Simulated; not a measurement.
# SnNbRh, r2SCAN: a self-consistent calculation at fixed positions

Program: an electronic-structure code (development build), plane waves with its own PAW datasets. The cell matches entry 1523921 of the Crystallography Open Database, at 0.978 times its volume per atom.

## Input

Lengths are in Å, energies in eV and positions fractional. Keys for the starting density, mixing and convergence are left out.

```yaml
crystal:
  lattice:
    - [0.0, 3.043338, 3.043338]
    - [3.043338, 0.0, 3.043338]
    - [3.043338, 3.043338, 0.0]
  atoms:
    - { symbol: Sn, position: [0.25, 0.25, 0.25] }
    - { symbol: Nb, position: [0.0, 0.0, 0.0] }
    - { symbol: Rh, position: [0.5, 0.5, 0.5] }
kpoints:
  mp_grid: { grid: [5, 5, 5], shift: [0.0, 0.0, 0.0] }
magnetization:
  spin_polarized: false
scf:
  occupations: { method: fermi_dirac, width: 0.0571 }
  lower_state_search: "off"
hamiltonian:
  pseudopotentials: { kind: paw }
  xc: r2scan
basis:
  ecutwfc: 500
```

## Result

- Free energy: -17016.3642 eV per cell, -5672.1214 eV per atom (its zero depends on the PAW datasets)
- Energy extrapolated to zero smearing: -17016.3414 eV per cell
- Valence electrons: 44
- k-points at the start of the run: 10
- Spin: not polarised

Electrons near each atom are the smooth valence density's integral over a sphere (radii in Å: Sn 1.40, Nb 1.40, Rh 1.40). The spheres may overlap, only waves up to 11 Å⁻¹ are summed, and the values aren't ionic charges.

| Atom | Electrons |
|---|---|
| Sn 1 | 12.94 |
| Nb 2 | 11.35 |
| Rh 3 | 16.41 |

Long-wave Fourier components of the smooth valence density, as its integral over the cell times exp(-iG·r), in electrons:

| h k l | d, Å | Re | Im |
|---|---|---|---|
| 0 0 1 | 3.514 | -4.22 | -9.23 |
| 0 1 0 | 3.514 | -4.22 | -9.23 |
| 1 0 0 | 3.514 | -4.22 | -9.23 |
| 1 1 1 | 3.514 | -4.22 | 9.23 |
| 0 1 1 | 3.043 | 9.38 | 0.00 |
| 1 0 1 | 3.043 | 9.38 | 0.00 |
| 1 1 0 | 3.043 | 9.38 | 0.00 |
| 0 1 -1 | 2.152 | 17.4 | 0.00 |
| 1 0 -1 | 2.152 | 17.4 | 0.00 |
| 1 1 2 | 2.152 | 17.4 | 0.00 |
| 1 2 1 | 2.152 | 17.4 | 0.00 |
| 1 -1 0 | 2.152 | 17.4 | 0.00 |
| 2 1 1 | 2.152 | 17.4 | 0.00 |
| 0 1 2 | 1.835 | -2.61 | 4.52 |

This state isn't known to be the ground state.
